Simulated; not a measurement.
# O6F2K6C2, r2SCAN: a self-consistent calculation at fixed positions

Program: an electronic-structure code (development build), plane waves with its own PAW datasets. The cell is strained, with displaced atoms. It was generated, and needn't be a real material.

## Input

Lengths are in Å, energies in eV and positions fractional. Keys for the starting density, mixing and convergence are left out.

```yaml
crystal:
  lattice:
    - [3.625813, 2.179556, 5.460858]
    - [-3.531642, 2.302653, 5.348688]
    - [0.153691, -4.172481, 5.283384]
  atoms:
    - { symbol: O, position: [0.926236, 0.748424, 0.574323] }
    - { symbol: O, position: [0.574746, 0.92404, 0.747274] }
    - { symbol: O, position: [0.749018, 0.579202, 0.922567] }
    - { symbol: O, position: [0.079694, 0.246606, 0.421962] }
    - { symbol: O, position: [0.428615, 0.073588, 0.246558] }
    - { symbol: O, position: [0.25459, 0.420486, 0.073842] }
    - { symbol: F, position: [0.997826, 0.999364, 0.998103] }
    - { symbol: F, position: [0.502527, 0.500855, 0.500404] }
    - { symbol: K, position: [0.316033, 0.745024, 0.18706] }
    - { symbol: K, position: [0.185227, 0.314103, 0.749587] }
    - { symbol: K, position: [0.753058, 0.184495, 0.317274] }
    - { symbol: K, position: [0.683955, 0.247818, 0.820462] }
    - { symbol: K, position: [0.816152, 0.685414, 0.248775] }
    - { symbol: K, position: [0.248022, 0.816299, 0.688048] }
    - { symbol: C, position: [0.752498, 0.750266, 0.749597] }
    - { symbol: C, position: [0.253569, 0.247796, 0.246266] }
kpoints:
  mp_grid: { grid: [3, 3, 3], shift: [0.0, 0.0, 0.5] }
magnetization:
  spin_polarized: false
scf:
  occupations: { method: fermi_dirac }
  lower_state_search: "off"
hamiltonian:
  pseudopotentials: { kind: paw }
  xc: r2scan
basis:
  ecutwfc: 500
```

## Result

- Free energy: -14802.0882 eV per cell, -925.1305 eV per atom (its zero depends on the PAW datasets)
- Energy extrapolated to zero smearing: -14802.0882 eV per cell
- Valence electrons: 112
- k-points at the start of the run: 14
- Spin: not polarised

Electrons near each atom are the smooth valence density's integral over a sphere (radii in Å: O 0.95, F 0.96, K 1.40, C 1.06). The spheres may overlap, only waves up to 11 Å⁻¹ are summed, and the values aren't ionic charges.

| Atom | Electrons |
|---|---|
| O 1 | 6.02 |
| O 2 | 6.03 |
| O 3 | 5.99 |
| O 4 | 6.02 |
| O 5 | 6.04 |
| O 6 | 5.99 |
| F 7 | 6.76 |
| F 8 | 6.75 |
| K 9 | 7.88 |
| K 10 | 7.88 |
| K 11 | 7.90 |
| K 12 | 7.89 |
| K 13 | 7.88 |
| K 14 | 7.91 |
| C 15 | 6.21 |
| C 16 | 6.23 |

Long-wave Fourier components of the smooth valence density, as the integral over the cell of the density times exp(-iG·r), in electrons:

| h k l | d, Å | Re | Im |
|---|---|---|---|
| 0 1 0 | 5.879 | 0.27 | 0.11 |
| 0 0 1 | 5.874 | 0.32 | 0.06 |
| 1 0 0 | 5.839 | -0.16 | 0.10 |
| 1 1 1 | 5.359 | 0.05 | 0.38 |
| 1 1 0 | 5.108 | -2.35 | 0.41 |
| 1 0 1 | 5.000 | -2.43 | 0.19 |
| 0 1 1 | 4.781 | -2.36 | -0.13 |
| 0 1 -1 | 3.724 | 6.66 | -0.43 |
| 1 0 -1 | 3.612 | 6.04 | -0.12 |
| 1 -1 0 | 3.576 | 6.94 | -0.03 |
| 2 1 1 | 3.439 | 25.8 | -0.45 |
| 1 2 1 | 3.381 | 26.1 | 0.86 |
| 1 1 2 | 3.347 | 25.8 | 1.37 |
| 1 1 -1 | 3.166 | -0.13 | 0.47 |

This state isn't known to be the ground state.
